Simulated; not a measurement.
# Br4Rb2I2Rh, PBE: a self-consistent calculation at fixed positions

Program: an electronic-structure code (development build), plane waves with its own PAW datasets. The cell is a known structure type with other elements put in, then strained and with its atoms displaced. It was generated, and needn't be a real material.

## Input

Lengths are in Å, energies in eV and positions fractional. Keys for the starting density, mixing and convergence are left out.

```yaml
crystal:
  lattice:
    - [-4.159289, 4.329337, 4.551219]
    - [4.188172, -4.185089, 4.443692]
    - [4.111299, 4.137099, -4.416772]
  atoms:
    - { symbol: Br, position: [0.222629, 0.232475, 0.412766] }
    - { symbol: Br, position: [0.202041, 0.825476, 0.017494] }
    - { symbol: Br, position: [0.810936, 0.792595, 0.603355] }
    - { symbol: Br, position: [0.756451, 0.156674, 0.973227] }
    - { symbol: Rb, position: [0.247068, 0.727794, 0.490026] }
    - { symbol: Rb, position: [0.744394, 0.299418, 0.50323] }
    - { symbol: I, position: [0.355187, 0.352902, 0.000314] }
    - { symbol: I, position: [0.65501, 0.670307, 0.024403] }
    - { symbol: Rh, position: [0.961051, 0.017742, 0.970621] }
kpoints:
  mp_grid: { grid: [3, 3, 3], shift: [0.5, 0.5, 0.0] }
magnetization:
  spin_polarized: false
scf:
  occupations: { method: fermi_dirac }
  lower_state_search: "off"
hamiltonian:
  pseudopotentials: { kind: paw }
  xc: pbe
basis:
  ecutwfc: 420
```

## Result

- Free energy: -39101.7324 eV per cell, -4344.6369 eV per atom (its zero depends on the PAW datasets)
- Energy extrapolated to zero smearing: -39101.6041 eV per cell
- Valence electrons: 97
- k-points at the start of the run: 14
- Spin: not polarised

Electrons near each atom are the smooth valence density's integral over a sphere (radii in Å: Br 1.40, Rb 1.40, I 1.40, Rh 1.40). The spheres may overlap, only waves up to 11 Å⁻¹ are summed, and the values aren't ionic charges.

| Atom | Electrons |
|---|---|
| Br 1 | 6.06 |
| Br 2 | 6.08 |
| Br 3 | 6.31 |
| Br 4 | 6.51 |
| Rb 5 | 7.43 |
| Rb 6 | 7.44 |
| I 7 | 15.06 |
| I 8 | 15.06 |
| Rh 9 | 16.65 |

Long-wave Fourier components of the smooth valence density, as its integral over the cell times exp(-iG·r), in electrons:

| h k l | d, Å | Re | Im |
|---|---|---|---|
| 1 0 0 | 6.263 | 2.16 | 3.96 |
| 0 1 0 | 6.119 | 3.68 | -0.05 |
| 1 0 -1 | 6.078 | 3.69 | 0.16 |
| 0 1 -1 | 6.066 | 8.00 | -4.58 |
| 1 -1 0 | 5.960 | 32.2 | 3.88 |
| 0 0 1 | 5.891 | 31.4 | 0.95 |
| 1 1 -1 | 4.496 | 12.5 | 0.65 |
| 1 -1 1 | 4.231 | 33.3 | 7.05 |
| 1 -1 -1 | 4.149 | 34.8 | 5.71 |
| 1 1 0 | 3.621 | 13.9 | 4.50 |
| 2 0 -1 | 3.620 | 17.2 | 1.18 |
| 0 2 -1 | 3.559 | 14.9 | -7.16 |
| 1 1 -2 | 3.528 | 18.3 | -2.69 |
| 2 -1 0 | 3.523 | -5.11 | 5.54 |

This state isn't known to be the ground state.
